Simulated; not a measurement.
# Pt4Si4Er2, r2SCAN: a self-consistent calculation at fixed positions

Program: an electronic-structure code (development build), plane waves with its own PAW datasets. The cell is a known structure type with other elements put in, then strained and with its atoms displaced. It was generated, and needn't be a real material.

## Input

Lengths are in Å, energies in eV and positions fractional. Keys for the starting density, mixing and convergence are left out.

```yaml
crystal:
  lattice:
    - [4.176507, 0.012189, 0.003435]
    - [0.012189, 4.026005, 0.034934]
    - [0.008057, 0.081953, 9.440537]
  atoms:
    - { symbol: Pt, position: [0.985026, 0.022904, 0.000442] }
    - { symbol: Pt, position: [0.517934, 0.493852, 0.011141] }
    - { symbol: Si, position: [0.007496, 0.009286, 0.502472] }
    - { symbol: Si, position: [0.478927, 0.458936, 0.517489] }
    - { symbol: Pt, position: [0.019626, 0.505334, 0.386658] }
    - { symbol: Pt, position: [0.553305, 0.955827, 0.639215] }
    - { symbol: Si, position: [0.040256, 0.492338, 0.134192] }
    - { symbol: Si, position: [0.530489, 0.017492, 0.871332] }
    - { symbol: Er, position: [0.011815, 0.505938, 0.758344] }
    - { symbol: Er, position: [0.516795, 0.974104, 0.275367] }
kpoints:
  mp_grid: { grid: [4, 5, 2], shift: [0.0, 0.0, 0.5] }
magnetization:
  spin_polarized: false
scf:
  occupations: { method: gaussian, width: 0.0338 }
  lower_state_search: standard
hamiltonian:
  pseudopotentials: { kind: paw }
  xc: r2scan
basis:
  ecutwfc: 500
```

## Result

- Free energy: -76905.7332 eV per cell, -7690.5733 eV per atom (its zero depends on the PAW datasets)
- Energy extrapolated to zero smearing: -76905.7117 eV per cell
- Valence electrons: 132
- k-points at the start of the run: 20
- Spin: not polarised

Electrons near each atom are the smooth valence density's integral over a sphere (radii in Å: Pt 1.40, Si 1.40, Er 1.40). The spheres may overlap, only waves up to 11 Å⁻¹ are summed, and the values aren't ionic charges.

| Atom | Electrons |
|---|---|
| Pt 1 | 17.46 |
| Pt 2 | 17.44 |
| Si 3 | 4.17 |
| Si 4 | 4.09 |
| Pt 5 | 17.66 |
| Pt 6 | 17.70 |
| Si 7 | 4.14 |
| Si 8 | 4.36 |
| Er 9 | 20.09 |
| Er 10 | 20.05 |

Long-wave Fourier components of the smooth valence density, as its integral over the cell times exp(-iG·r), in electrons:

| h k l | d, Å | Re | Im |
|---|---|---|---|
| 0 0 1 | 9.440 | 5.74 | 1.30 |
| 0 0 2 | 4.720 | -2.57 | 5.00 |
| 1 0 0 | 4.176 | 0.72 | 5.73 |
| 0 1 0 | 4.026 | -0.80 | 4.15 |
| 1 0 1 | 3.822 | -0.33 | 14.1 |
| 1 0 -1 | 3.817 | 3.44 | -11.9 |
| 0 1 1 | 3.726 | -2.08 | -16.2 |
| 0 1 -1 | 3.680 | -1.43 | 6.23 |
| 0 0 3 | 3.147 | 38.7 | -7.44 |
| 1 0 2 | 3.130 | 7.22 | 18.8 |
| 1 0 -2 | 3.125 | -1.37 | -17.0 |
| 0 1 2 | 3.089 | -0.77 | -20.2 |
| 0 1 -2 | 3.037 | -4.29 | 8.76 |
| 1 1 0 | 2.907 | -28.1 | 2.55 |

This state isn't known to be the ground state.
